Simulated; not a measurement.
# Ba2SBr6, r2SCAN: a self-consistent calculation at fixed positions

Program: an electronic-structure code (development build), plane waves with its own PAW datasets. The cell is disordered. It was generated, and needn't be a real material.

## Input

Lengths are in Å, energies in eV and positions fractional. Keys for the starting density, mixing and convergence are left out.

```yaml
crystal:
  lattice:
    - [7.77755, -0.839472, -0.180554]
    - [-1.647649, 7.292704, -0.520807]
    - [-0.517581, -0.519736, 5.449012]
  atoms:
    - { symbol: Ba, position: [0.350597, 0.919933, 0.82404] }
    - { symbol: Ba, position: [0.733893, 0.458089, 0.52648] }
    - { symbol: S, position: [0.180386, 0.335703, 0.862936] }
    - { symbol: Br, position: [0.988434, 0.690798, 0.112356] }
    - { symbol: Br, position: [0.562791, 0.801544, 0.331782] }
    - { symbol: Br, position: [0.277787, 0.16503, 0.360481] }
    - { symbol: Br, position: [0.92197, 0.067569, 0.489128] }
    - { symbol: Br, position: [0.822202, 0.189236, 0.966663] }
    - { symbol: Br, position: [0.218146, 0.515572, 0.353452] }
kpoints:
  mp_grid: { grid: [3, 3, 4], shift: [0.5, 0.0, 0.0] }
magnetization:
  spin_polarized: false
scf:
  occupations: { method: fermi_dirac }
  lower_state_search: "off"
hamiltonian:
  pseudopotentials: { kind: paw }
  xc: r2scan
basis:
  ecutwfc: 500
```

## Result

- Free energy: -29600.2435 eV per cell, -3288.9159 eV per atom (its zero depends on the PAW datasets)
- Energy extrapolated to zero smearing: -29600.1378 eV per cell
- Valence electrons: 68
- k-points at the start of the run: 19
- Spin: not polarised

Electrons near each atom are the smooth valence density's integral over a sphere (radii in Å: Ba 1.40, S 1.32, Br 1.40). The spheres may overlap, only waves up to 11 Å⁻¹ are summed, and the values aren't ionic charges.

| Atom | Electrons |
|---|---|
| Ba 1 | 7.26 |
| Ba 2 | 7.25 |
| S 3 | 4.94 |
| Br 4 | 6.09 |
| Br 5 | 6.05 |
| Br 6 | 6.10 |
| Br 7 | 5.97 |
| Br 8 | 6.06 |
| Br 9 | 6.04 |

Long-wave Fourier components of the smooth valence density, as its integral over the cell times exp(-iG·r), in electrons:

| h k l | d, Å | Re | Im |
|---|---|---|---|
| 1 0 0 | 7.313 | 5.49 | -4.11 |
| 0 1 0 | 6.975 | 1.26 | -4.08 |
| 1 -1 0 | 6.218 | -4.01 | 4.64 |
| 0 0 1 | 5.372 | -5.65 | -5.35 |
| 1 0 -1 | 4.707 | 4.29 | -1.95 |
| 0 1 -1 | 4.697 | -2.41 | -2.23 |
| 1 1 0 | 4.358 | -3.48 | -6.52 |
| 1 -1 1 | 4.122 | -5.89 | -4.80 |
| 1 0 1 | 4.030 | 3.50 | -3.34 |
| 1 -1 -1 | 4.010 | -9.67 | 4.23 |
| 0 1 1 | 3.920 | 7.38 | 4.50 |
| 2 -1 0 | 3.819 | 3.53 | -1.70 |
| 1 1 -1 | 3.801 | -8.14 | 0.49 |
| 1 -2 0 | 3.672 | -2.85 | 8.04 |

This state isn't known to be the ground state.
